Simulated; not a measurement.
# Se2Cr, a composed functional: a self-consistent calculation at fixed positions

Program: an electronic-structure code (development build), plane waves with its own PAW datasets. The cell matches entry 4342498 of the Crystallography Open Database, at 1.047 times its volume per atom.

## Input

Lengths are in Å, energies in eV and positions fractional. Keys for the starting density, mixing and convergence are left out.

```yaml
crystal:
  lattice:
    - [3.132884, 1.830482, 0.0]
    - [3.132884, -1.830482, 0.0]
    - [1.059438, 0.0, -11.600846]
  atoms:
    - { symbol: Se, position: [0.3142, 0.3142, 0.124], spin: 0.0 }
    - { symbol: Se, position: [0.6858, 0.6858, 0.876], spin: 0.0 }
    - { symbol: Cr, position: [0.0, 0.0, 0.0], spin: 3.0 }
kpoints:
  mp_grid: { grid: [3, 3, 1], shift: [0, 0, 0] }
magnetization:
  spin_polarized: true
scf:
  occupations: { method: fermi_dirac }
hamiltonian:
  pseudopotentials: { kind: paw }
  xc:
    exchange: pbe
    correlation: pbe
    exx: [{ coeff: 0.271, omega: 1.072 }, { coeff: 0.132 }]
basis:
  ecutwfc: 420
```

## Result

The hybrid ran on the mesh above. Its free energy and density were then corrected to a 6×6×2 mesh, by adding the change that a PBE run showed between the two meshes.

- Free energy: -14319.1356 eV per cell, -4773.0452 eV per atom (its zero depends on the PAW datasets)
- Valence electrons: 46
- k-points at the start of the run: 4
- Spin: collinear
- Total spin moment of the cell: about 2.1 μB

Electrons near each atom are the smooth valence density's integral over a sphere (radii in Å: Se 1.40, Cr 1.40). The spheres may overlap, only waves up to 11 Å⁻¹ are summed, and the values aren't ionic charges. The spin moments are the program's own, from other spheres that don't overlap.

| Atom | Electrons | Spin moment, μB |
|---|---|---|
| Se 1 | 14.94 | -0.28 |
| Se 2 | 14.94 | -0.28 |
| Cr 3 | 13.27 | 2.97 |

Long-wave Fourier components of the smooth valence density, as the integral over the cell of the density times exp(-iG·r), in electrons:

| h k l | d, Å | Re | Im |
|---|---|---|---|
| 0 0 1 | 11.601 | 35.6 | 0.00 |
| 0 0 2 | 5.800 | 12.6 | 0.00 |
| 0 0 3 | 3.867 | -6.45 | 0.00 |
| 0 1 0 | 3.158 | 0.82 | 0.00 |
| 1 0 0 | 3.158 | 0.82 | 0.00 |
| 1 1 0 | 3.120 | -5.87 | 0.00 |
| 1 1 1 | 3.084 | 9.83 | 0.00 |
| 0 1 1 | 3.083 | -11.0 | 0.00 |
| 1 0 1 | 3.083 | -11.0 | 0.00 |
| 0 1 -1 | 3.012 | 17.3 | 0.00 |
| 1 0 -1 | 3.012 | 17.3 | 0.00 |
| 1 1 -1 | 2.946 | -12.3 | 0.00 |
| 0 0 4 | 2.900 | -12.0 | 0.00 |
| 1 1 2 | 2.858 | 24.0 | 0.00 |

This state isn't known to be the ground state. The atoms' spin moments are those before the correction to the finer mesh.
